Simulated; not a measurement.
# Si4Ce4Ir4, a composed functional: a self-consistent calculation at fixed positions

Program: an electronic-structure code (development build), plane waves with its own PAW datasets. The cell is a slab in vacuum. It was generated, and needn't be a real material.

## Input

Lengths are in Å, energies in eV and positions fractional. Keys for the starting density, mixing and convergence are left out.

```yaml
crystal:
  lattice:
    - [6.316257, 0.0, 0.0]
    - [0.002847, 6.32263, 0.0]
    - [0.0, 0.0, 23.12034183]
  atoms:
    - { symbol: Si, position: [0.937526, 0.91506, 0.52027988] }
    - { symbol: Si, position: [0.42183, 0.605645, 0.56511007] }
    - { symbol: Si, position: [0.096263, 0.410542, 0.42874189] }
    - { symbol: Si, position: [0.582585, 0.08574, 0.37762582] }
    - { symbol: Ce, position: [0.631683, 0.605542, 0.43374169] }
    - { symbol: Ce, position: [0.12341, 0.907119, 0.36764162] }
    - { symbol: Ce, position: [0.362114, 0.133821, 0.50448958] }
    - { symbol: Ce, position: [0.870259, 0.380587, 0.5750113] }
    - { symbol: Ir, position: [0.33288, 0.335998, 0.63235838] }
    - { symbol: Ir, position: [0.832293, 0.193209, 0.4486233] }
    - { symbol: Ir, position: [0.65877, 0.821791, 0.58841211] }
    - { symbol: Ir, position: [0.179552, 0.656188, 0.48885184] }
kpoints:
  mp_grid: { grid: [3, 3, 1], shift: [0.5, 0.5, 0.0] }
magnetization:
  spin_polarized: false
scf:
  occupations: { method: fermi_dirac }
  lower_state_search: standard
hamiltonian:
  pseudopotentials: { kind: paw }
  xc: { exchange: r2scan, correlation: pbesol }
efield:
  axis: 3
  dipole_correction: true
  amplitude: 0.269
basis:
  ecutwfc: 500
```

## Result

- Free energy: -76812.0349 eV per cell, -6401.0029 eV per atom (its zero depends on the PAW datasets)
- Energy extrapolated to zero smearing: -76811.5744 eV per cell
- Valence electrons: 132
- k-points at the start of the run: 5
- Spin: not polarised

Electrons near each atom are the smooth valence density's integral over a sphere (radii in Å: Si 1.40, Ce 1.40, Ir 1.40). The spheres may overlap, only waves up to 11 Å⁻¹ are summed, and the values aren't ionic charges.

| Atom | Electrons |
|---|---|
| Si 1 | 3.59 |
| Si 2 | 4.14 |
| Si 3 | 4.06 |
| Si 4 | 3.21 |
| Ce 5 | 9.24 |
| Ce 6 | 9.23 |
| Ce 7 | 9.23 |
| Ce 8 | 9.18 |
| Ir 9 | 15.77 |
| Ir 10 | 16.24 |
| Ir 11 | 16.11 |
| Ir 12 | 16.35 |

Long-wave Fourier components of the smooth valence density, as the integral over the cell of the density times exp(-iG·r), in electrons:

| h k l | d, Å | Re | Im |
|---|---|---|---|
| 0 0 1 | 23.120 | -113 | 4.59 |
| 0 0 2 | 11.560 | 67.8 | -6.11 |
| 0 0 3 | 7.707 | -19.9 | 2.55 |
| 0 1 0 | 6.323 | -4.13 | -3.27 |
| 1 0 0 | 6.316 | -1.37 | -1.41 |
| 0 1 1 | 6.099 | 9.07 | -8.84 |
| 0 1 -1 | 6.099 | -0.53 | 11.5 |
| 1 0 1 | 6.093 | 1.76 | -12.7 |
| 1 0 -1 | 6.093 | -2.70 | 11.0 |
| 0 0 4 | 5.780 | -9.85 | 5.62 |
| 0 1 2 | 5.547 | -7.80 | 15.1 |
| 0 1 -2 | 5.547 | -0.67 | -9.47 |
| 1 0 2 | 5.543 | 2.45 | 21.7 |
| 1 0 -2 | 5.543 | 7.11 | -12.6 |

This state isn't known to be the ground state. Spin polarisation was switched off, and a magnetic state may lie much lower.
